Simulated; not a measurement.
# LiZnAs, r2SCAN: a self-consistent calculation at fixed positions

Program: an electronic-structure code (development build), plane waves with its own PAW datasets. The cell is a known structure type with other elements put in, at an estimated volume. It was generated, and needn't be a real material.

## Input

Lengths are in Å, energies in eV and positions fractional. Keys for the starting density, mixing and convergence are left out.

```yaml
crystal:
  lattice:
    - [0.0, 2.963178, 2.963178]
    - [2.963178, 0.0, 2.963178]
    - [2.963178, 2.963178, 0.0]
  atoms:
    - { symbol: Li, position: [0.75, 0.75, 0.75] }
    - { symbol: Zn, position: [0.25, 0.25, 0.25] }
    - { symbol: As, position: [0.0, 0.0, 0.0] }
kpoints:
  mp_grid: { grid: [5, 5, 5], shift: [0.0, 0.0, 0.0] }
magnetization:
  spin_polarized: false
scf:
  occupations: { method: fermi_dirac }
  lower_state_search: "off"
hamiltonian:
  pseudopotentials: { kind: paw }
  xc: r2scan
basis:
  ecutwfc: 500
```

## Result

- Free energy: -8397.2334 eV per cell, -2799.0778 eV per atom (its zero depends on the PAW datasets)
- Energy extrapolated to zero smearing: -8397.2333 eV per cell
- Valence electrons: 30
- k-points at the start of the run: 10
- Spin: not polarised

Electrons near each atom are the smooth valence density's integral over a sphere (radii in Å: Li 1.40, Zn 1.40, As 1.40). The spheres may overlap, only waves up to 11 Å⁻¹ are summed, and the values aren't ionic charges.

| Atom | Electrons |
|---|---|
| Li 1 | 2.84 |
| Zn 2 | 11.31 |
| As 3 | 14.38 |

Long-wave Fourier components of the smooth valence density, as its integral over the cell times exp(-iG·r), in electrons:

| h k l | d, Å | Re | Im |
|---|---|---|---|
| 0 1 0 | 3.422 | 11.0 | -7.03 |
| 1 0 0 | 3.422 | 11.0 | -7.03 |
| 0 0 1 | 3.422 | 11.0 | -7.03 |
| 1 1 1 | 3.422 | 11.0 | 7.03 |
| 0 1 1 | 2.963 | -0.16 | 0.00 |
| 1 0 1 | 2.963 | -0.16 | 0.00 |
| 1 1 0 | 2.963 | -0.16 | 0.00 |
| 0 1 -1 | 2.095 | 15.6 | 0.00 |
| 1 0 -1 | 2.095 | 15.6 | 0.00 |
| 1 1 2 | 2.095 | 15.6 | 0.00 |
| 1 2 1 | 2.095 | 15.6 | 0.00 |
| 1 -1 0 | 2.095 | 15.6 | 0.00 |
| 2 1 1 | 2.095 | 15.6 | 0.00 |
| 0 1 2 | 1.787 | 6.24 | 4.40 |

This state isn't known to be the ground state.
